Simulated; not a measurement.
# Ni4Se8, PBE: a self-consistent calculation at fixed positions

Program: an electronic-structure code (development build), plane waves with its own PAW datasets. The cell is a crystal's, with a point defect. It was generated, and needn't be a real material.

## Input

Lengths are in Å, energies in eV and positions fractional. Keys for the starting density, mixing and convergence are left out.

```yaml
crystal:
  lattice:
    - [6.029059, 0.030911, -0.071986]
    - [0.030911, 5.945106, -0.067445]
    - [-0.071986, -0.067445, 6.013545]
  atoms:
    - { symbol: Ni, position: [0.016386, 0.010042, 0.996618] }
    - { symbol: Ni, position: [0.497203, 0.002184, 0.516166] }
    - { symbol: Ni, position: [0.507712, 0.491222, 0.024032] }
    - { symbol: Se, position: [0.990498, 0.493655, 0.505273] }
    - { symbol: Se, position: [0.37437, 0.378107, 0.389831] }
    - { symbol: Se, position: [0.137349, 0.598583, 0.904517] }
    - { symbol: Se, position: [0.878107, 0.10753, 0.627975] }
    - { symbol: Se, position: [0.620532, 0.890866, 0.111359] }
    - { symbol: Se, position: [0.640928, 0.597985, 0.630035] }
    - { symbol: Se, position: [0.886255, 0.38471, 0.1435] }
    - { symbol: Se, position: [0.117439, 0.880705, 0.397039] }
    - { symbol: Ni, position: [0.375126, 0.119735, 0.917952] }
kpoints:
  mp_grid: { grid: [3, 3, 3], shift: [0.5, 0.0, 0.0] }
magnetization:
  spin_polarized: false
scf:
  occupations: { method: fermi_dirac }
  lower_state_search: "off"
hamiltonian:
  pseudopotentials: { kind: paw }
  xc: pbe
basis:
  ecutwfc: 420
```

## Result

- Free energy: -67108.5362 eV per cell, -5592.3780 eV per atom (its zero depends on the PAW datasets)
- Energy extrapolated to zero smearing: -67108.3676 eV per cell
- Valence electrons: 200
- k-points at the start of the run: 14
- Spin: not polarised

Electrons near each atom are the smooth valence density's integral over a sphere (radii in Å: Ni 1.38, Se 1.40). The spheres may overlap, only waves up to 11 Å⁻¹ are summed, and the values aren't ionic charges.

| Atom | Electrons |
|---|---|
| Ni 1 | 17.62 |
| Ni 2 | 17.56 |
| Ni 3 | 17.69 |
| Se 4 | 15.40 |
| Se 5 | 15.07 |
| Se 6 | 15.01 |
| Se 7 | 15.08 |
| Se 8 | 15.02 |
| Se 9 | 15.09 |
| Se 10 | 15.15 |
| Se 11 | 15.06 |
| Ni 12 | 17.48 |

Long-wave Fourier components of the smooth valence density, as its integral over the cell times exp(-iG·r), in electrons:

| h k l | d, Å | Re | Im |
|---|---|---|---|
| 1 0 0 | 6.027 | -2.95 | -2.57 |
| 0 0 1 | 6.011 | 6.40 | -1.17 |
| 0 1 0 | 5.944 | 3.05 | -7.05 |
| 1 0 -1 | 4.308 | -1.17 | -6.06 |
| 0 1 -1 | 4.275 | 0.86 | -7.12 |
| 1 1 0 | 4.253 | -1.89 | -1.93 |
| 1 -1 0 | 4.211 | 3.04 | -5.55 |
| 1 0 1 | 4.207 | -3.85 | -5.88 |
| 0 1 1 | 4.180 | -0.27 | 1.58 |
| 1 1 -1 | 3.527 | 12.6 | 0.54 |
| 1 -1 -1 | 3.450 | 17.8 | -0.42 |
| 1 -1 1 | 3.448 | 17.8 | 1.61 |
| 1 1 1 | 3.420 | 13.5 | -1.11 |
| 2 0 0 | 3.014 | 51.0 | 0.65 |

This state isn't known to be the ground state.
